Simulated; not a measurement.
# Ge4Ti4Sn4, PBE: a self-consistent calculation at fixed positions

Program: an electronic-structure code (development build), plane waves with its own PAW datasets. The cell is a known structure type with other elements put in, then strained and with its atoms displaced. It was generated, and needn't be a real material.

## Input

Lengths are in Å, energies in eV and positions fractional. Keys for the starting density, mixing and convergence are left out.

```yaml
crystal:
  lattice:
    - [-5.208347, -0.031232, -0.013964]
    - [2.628533, 0.047792, 9.144668]
    - [2.632181, 4.676067, 0.023523]
  atoms:
    - { symbol: Ge, position: [0.540119, 0.096061, 0.239639] }
    - { symbol: Ge, position: [0.705987, 0.411275, 0.255898] }
    - { symbol: Ge, position: [0.440772, 0.901185, 0.737886] }
    - { symbol: Ge, position: [0.306049, 0.597127, 0.750827] }
    - { symbol: Ti, position: [0.990533, 0.997474, 0.255096] }
    - { symbol: Ti, position: [0.242438, 0.504198, 0.250516] }
    - { symbol: Ti, position: [0.01418, 0.998142, 0.751111] }
    - { symbol: Ti, position: [0.753007, 0.496774, 0.752295] }
    - { symbol: Sn, position: [0.294777, 0.248028, 0.596221] }
    - { symbol: Sn, position: [0.965699, 0.252702, 0.919083] }
    - { symbol: Sn, position: [0.693536, 0.752439, 0.404417] }
    - { symbol: Sn, position: [0.06384, 0.752062, 0.1049] }
kpoints:
  mp_grid: { grid: [4, 2, 4], shift: [0.5, 0.0, 0.5] }
magnetization:
  spin_polarized: false
scf:
  occupations: { method: cold, width: 0.0155 }
  lower_state_search: "off"
hamiltonian:
  pseudopotentials: { kind: paw }
  xc: pbe
basis:
  ecutwfc: 420
```

## Result

- Free energy: -51276.3588 eV per cell, -4273.0299 eV per atom (its zero depends on the PAW datasets)
- Energy extrapolated to zero smearing: -51276.3592 eV per cell
- Valence electrons: 160
- k-points at the start of the run: 16
- Spin: not polarised

Electrons near each atom are the smooth valence density's integral over a sphere (radii in Å: Ge 1.40, Ti 1.40, Sn 1.40). The spheres may overlap, only waves up to 11 Å⁻¹ are summed, and the values aren't ionic charges.

| Atom | Electrons |
|---|---|
| Ge 1 | 12.88 |
| Ge 2 | 12.88 |
| Ge 3 | 12.91 |
| Ge 4 | 12.89 |
| Ti 5 | 11.15 |
| Ti 6 | 11.19 |
| Ti 7 | 11.16 |
| Ti 8 | 11.13 |
| Sn 9 | 12.42 |
| Sn 10 | 12.40 |
| Sn 11 | 12.45 |
| Sn 12 | 12.44 |

Long-wave Fourier components of the smooth valence density, as its integral over the cell times exp(-iG·r), in electrons:

| h k l | d, Å | Re | Im |
|---|---|---|---|
| 0 1 0 | 9.137 | -0.10 | 1.16 |
| 0 0 1 | 4.660 | -0.47 | -1.32 |
| 0 2 0 | 4.569 | 12.1 | 0.77 |
| 1 -1 -1 | 4.442 | -5.76 | -1.22 |
| 1 0 -1 | 4.425 | 2.76 | 0.29 |
| 1 -1 0 | 4.392 | 2.99 | -0.35 |
| 1 0 0 | 4.390 | 3.71 | -3.44 |
| 0 1 1 | 4.163 | -2.37 | -1.50 |
| 0 1 -1 | 4.140 | 1.60 | -1.57 |
| 1 -2 -1 | 3.670 | 4.70 | -0.49 |
| 1 1 -1 | 3.641 | -9.46 | -0.05 |
| 1 -2 0 | 3.634 | 9.65 | 0.35 |
| 1 1 0 | 3.630 | 8.12 | -3.22 |
| 0 2 1 | 3.274 | -1.22 | -1.58 |

This state isn't known to be the ground state.
